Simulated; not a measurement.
# S2HoRb, r2SCAN: a self-consistent calculation at fixed positions

Program: an electronic-structure code (development build), plane waves with its own PAW datasets. The cell is a known structure type with other elements put in, then strained and with its atoms displaced. It was generated, and needn't be a real material.

## Input

Lengths are in Å, energies in eV and positions fractional. Keys for the starting density, mixing and convergence are left out.

```yaml
crystal:
  lattice:
    - [2.003655, 3.635389, 0.086105]
    - [-2.264251, 3.785844, 0.059789]
    - [0.135331, -2.318613, 7.441534]
  atoms:
    - { symbol: S, position: [0.178258, 0.319837, 0.708336] }
    - { symbol: S, position: [0.788683, 0.813431, 0.305759] }
    - { symbol: Ho, position: [0.496957, 0.503018, 0.485293] }
    - { symbol: Rb, position: [0.00758, 0.019309, 0.009834] }
kpoints:
  mp_grid: { grid: [5, 5, 3], shift: [0.5, 0.0, 0.5] }
magnetization:
  spin_polarized: false
scf:
  occupations: { method: fermi_dirac, width: 0.0854 }
  lower_state_search: standard
hamiltonian:
  pseudopotentials: { kind: paw }
  xc: r2scan
basis:
  ecutwfc: 500
```

## Result

- Free energy: -16425.0311 eV per cell, -4106.2578 eV per atom (its zero depends on the PAW datasets)
- Energy extrapolated to zero smearing: -16424.8822 eV per cell
- Valence electrons: 42
- k-points at the start of the run: 38
- Spin: not polarised

Electrons near each atom are the smooth valence density's integral over a sphere (radii in Å: S 1.32, Ho 1.40, Rb 1.40). The spheres may overlap, only waves up to 11 Å⁻¹ are summed, and the values aren't ionic charges.

| Atom | Electrons |
|---|---|
| S 1 | 5.27 |
| S 2 | 5.37 |
| Ho 3 | 18.72 |
| Rb 4 | 7.49 |

Long-wave Fourier components of the smooth valence density, as the integral over the cell of the density times exp(-iG·r), in electrons:

| h k l | d, Å | Re | Im |
|---|---|---|---|
| 0 0 1 | 7.485 | -14.6 | -2.04 |
| 0 1 0 | 3.761 | -10.1 | -0.28 |
| 0 0 2 | 3.743 | 14.3 | 2.70 |
| 1 1 -1 | 3.628 | -10.0 | 0.84 |
| 0 1 -1 | 3.599 | 13.8 | 0.49 |
| 1 1 0 | 3.559 | 13.6 | 1.22 |
| 1 0 0 | 3.557 | -7.42 | -0.24 |
| 1 0 -1 | 3.383 | 12.9 | -1.96 |
| 0 1 1 | 3.164 | 23.4 | -2.33 |
| 1 0 1 | 3.066 | 22.3 | 1.30 |
| 1 1 -2 | 3.034 | 22.7 | -3.89 |
| 1 1 1 | 2.916 | -6.44 | -3.24 |
| 0 1 -2 | 2.894 | -6.12 | 1.67 |
| 1 0 -2 | 2.758 | -7.68 | 2.62 |

This state isn't known to be the ground state. Spin polarisation was switched off, and a magnetic state may lie much lower.
